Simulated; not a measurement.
# Co4Sn4Nb4, r2SCAN: a self-consistent calculation at fixed positions

Program: an electronic-structure code (development build), plane waves with its own PAW datasets. The cell is a known structure type with other elements put in, at an estimated volume. It was generated, and needn't be a real material.

## Input

Lengths are in Å, energies in eV and positions fractional. Keys for the starting density, mixing and convergence are left out.

```yaml
crystal:
  lattice:
    - [6.773488, 0.0, 0.0]
    - [0.0, 4.303001, 0.0]
    - [0.0, 0.0, 7.07449]
  atoms:
    - { symbol: Co, position: [0.161, 0.25, 0.561] }
    - { symbol: Co, position: [0.339, 0.75, 0.061] }
    - { symbol: Co, position: [0.661, 0.25, 0.939] }
    - { symbol: Co, position: [0.839, 0.75, 0.439] }
    - { symbol: Sn, position: [0.83, 0.25, 0.574] }
    - { symbol: Sn, position: [0.67, 0.75, 0.074] }
    - { symbol: Sn, position: [0.33, 0.25, 0.926] }
    - { symbol: Sn, position: [0.17, 0.75, 0.426] }
    - { symbol: Nb, position: [0.026, 0.25, 0.206] }
    - { symbol: Nb, position: [0.474, 0.75, 0.706] }
    - { symbol: Nb, position: [0.526, 0.25, 0.294] }
    - { symbol: Nb, position: [0.974, 0.75, 0.794] }
kpoints:
  mp_grid: { grid: [3, 4, 3], shift: [0.5, 0.5, 0.5] }
magnetization:
  spin_polarized: false
scf:
  occupations: { method: fermi_dirac }
  lower_state_search: "off"
hamiltonian:
  pseudopotentials: { kind: paw }
  xc: r2scan
basis:
  ecutwfc: 500
```

## Result

- Free energy: -62929.1373 eV per cell, -5244.0948 eV per atom (its zero depends on the PAW datasets)
- Energy extrapolated to zero smearing: -62928.9178 eV per cell
- Valence electrons: 176
- k-points at the start of the run: 8
- Spin: not polarised

Electrons near each atom are the smooth valence density's integral over a sphere (radii in Å: Co 1.39, Sn 1.40, Nb 1.40). The spheres may overlap, only waves up to 11 Å⁻¹ are summed, and the values aren't ionic charges.

| Atom | Electrons |
|---|---|
| Co 1 | 17.23 |
| Co 2 | 17.23 |
| Co 3 | 17.23 |
| Co 4 | 17.23 |
| Sn 5 | 12.86 |
| Sn 6 | 12.86 |
| Sn 7 | 12.86 |
| Sn 8 | 12.86 |
| Nb 9 | 11.11 |
| Nb 10 | 11.11 |
| Nb 11 | 11.11 |
| Nb 12 | 11.11 |

Long-wave Fourier components of the smooth valence density, as the integral over the cell of the density times exp(-iG·r), in electrons:

| h k l | d, Å | Re | Im |
|---|---|---|---|
| 1 0 1 | 4.893 | -38.2 | 0.00 |
| 1 0 -1 | 4.893 | -38.2 | 0.00 |
| 0 1 1 | 3.676 | 6.29 | 0.00 |
| 0 1 -1 | 3.676 | -6.29 | 0.00 |
| 0 0 2 | 3.537 | 34.6 | 0.00 |
| 2 0 0 | 3.387 | -14.0 | 0.00 |
| 1 1 1 | 3.231 | 12.8 | 0.00 |
| 1 1 -1 | 3.231 | 12.8 | 0.00 |
| 1 -1 1 | 3.231 | -12.8 | 0.00 |
| 1 -1 -1 | 3.231 | -12.8 | 0.00 |
| 1 0 2 | 3.135 | -9.01 | 0.00 |
| 1 0 -2 | 3.135 | 9.01 | 0.00 |
| 2 0 1 | 3.055 | -3.93 | 0.00 |
| 2 0 -1 | 3.055 | 3.93 | 0.00 |

This state isn't known to be the ground state. Spin polarisation was switched off, and a magnetic state may lie much lower.
